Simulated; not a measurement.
# F4P2N2, a composed functional: a self-consistent calculation at fixed positions

Program: an electronic-structure code (development build), plane waves with its own PAW datasets. The cell matches entry 4344111 of the Crystallography Open Database, at 1.025 times its volume per atom.

## Input

Lengths are in Å, energies in eV and positions fractional. Keys for the starting density, mixing and convergence are left out.

```yaml
crystal:
  lattice:
    - [4.38151, 2.712603, 0.0]
    - [4.38151, -2.712603, 0.0]
    - [0.0, 0.0, -4.900837]
  atoms:
    - { symbol: F, position: [0.424, 0.826, 0.932] }
    - { symbol: F, position: [0.576, 0.174, 0.432] }
    - { symbol: F, position: [0.174, 0.576, 0.932] }
    - { symbol: F, position: [0.826, 0.424, 0.432] }
    - { symbol: P, position: [0.129, 0.871, 0.0] }
    - { symbol: P, position: [0.871, 0.129, 0.5] }
    - { symbol: "N", position: [0.915, 0.085, 0.797] }
    - { symbol: "N", position: [0.085, 0.915, 0.297] }
kpoints:
  mp_grid: { grid: [3, 3, 2], shift: [0, 0, 0] }
magnetization:
  spin_polarized: false
scf:
  occupations: { method: fermi_dirac }
hamiltonian:
  pseudopotentials: { kind: paw }
  xc:
    exchange: pbe
    correlation: pbe
    exx: { coeff: 0.201, omega: 0.318 }
basis:
  ecutwfc: 420
```

## Result

The hybrid ran on the mesh above. Its free energy and density were then corrected to a 4×4×4 mesh, by adding the change that a PBE run showed between the two meshes.

- Free energy: -5514.7720 eV per cell, -689.3465 eV per atom (its zero depends on the PAW datasets)
- Valence electrons: 48
- k-points at the start of the run: 8
- Spin: not polarised

Electrons near each atom are the smooth valence density's integral over a sphere (radii in Å: F 0.96, P 1.39, N 1.02). The spheres may overlap, only waves up to 11 Å⁻¹ are summed, and the values aren't ionic charges.

| Atom | Electrons |
|---|---|
| F 1 | 6.94 |
| F 2 | 6.94 |
| F 3 | 6.94 |
| F 4 | 6.94 |
| P 5 | 10.93 |
| P 6 | 10.93 |
| N 7 | 5.67 |
| N 8 | 5.67 |

Long-wave Fourier components of the smooth valence density, as its integral over the cell times exp(-iG·r), in electrons:

| h k l | d, Å | Re | Im |
|---|---|---|---|
| 0 1 0 | 4.613 | 6.17 | 0.00 |
| 1 0 0 | 4.613 | 6.17 | 0.00 |
| 1 1 0 | 4.381 | 14.1 | 0.00 |
| 0 1 1 | 3.359 | -2.58 | 15.5 |
| 0 1 -1 | 3.359 | 2.58 | 15.5 |
| 1 0 1 | 3.359 | 2.58 | -15.5 |
| 1 0 -1 | 3.359 | -2.58 | -15.5 |
| 1 -1 0 | 2.713 | -13.7 | 0.00 |
| 1 2 0 | 2.572 | 11.2 | 0.00 |
| 2 1 0 | 2.572 | 11.2 | 0.00 |
| 0 0 2 | 2.450 | 9.29 | 17.8 |
| 1 -1 1 | 2.373 | -9.23 | 9.64 |
| 1 -1 -1 | 2.373 | 9.23 | 9.64 |
| 0 2 0 | 2.306 | 2.75 | 0.00 |

This state isn't known to be the ground state.
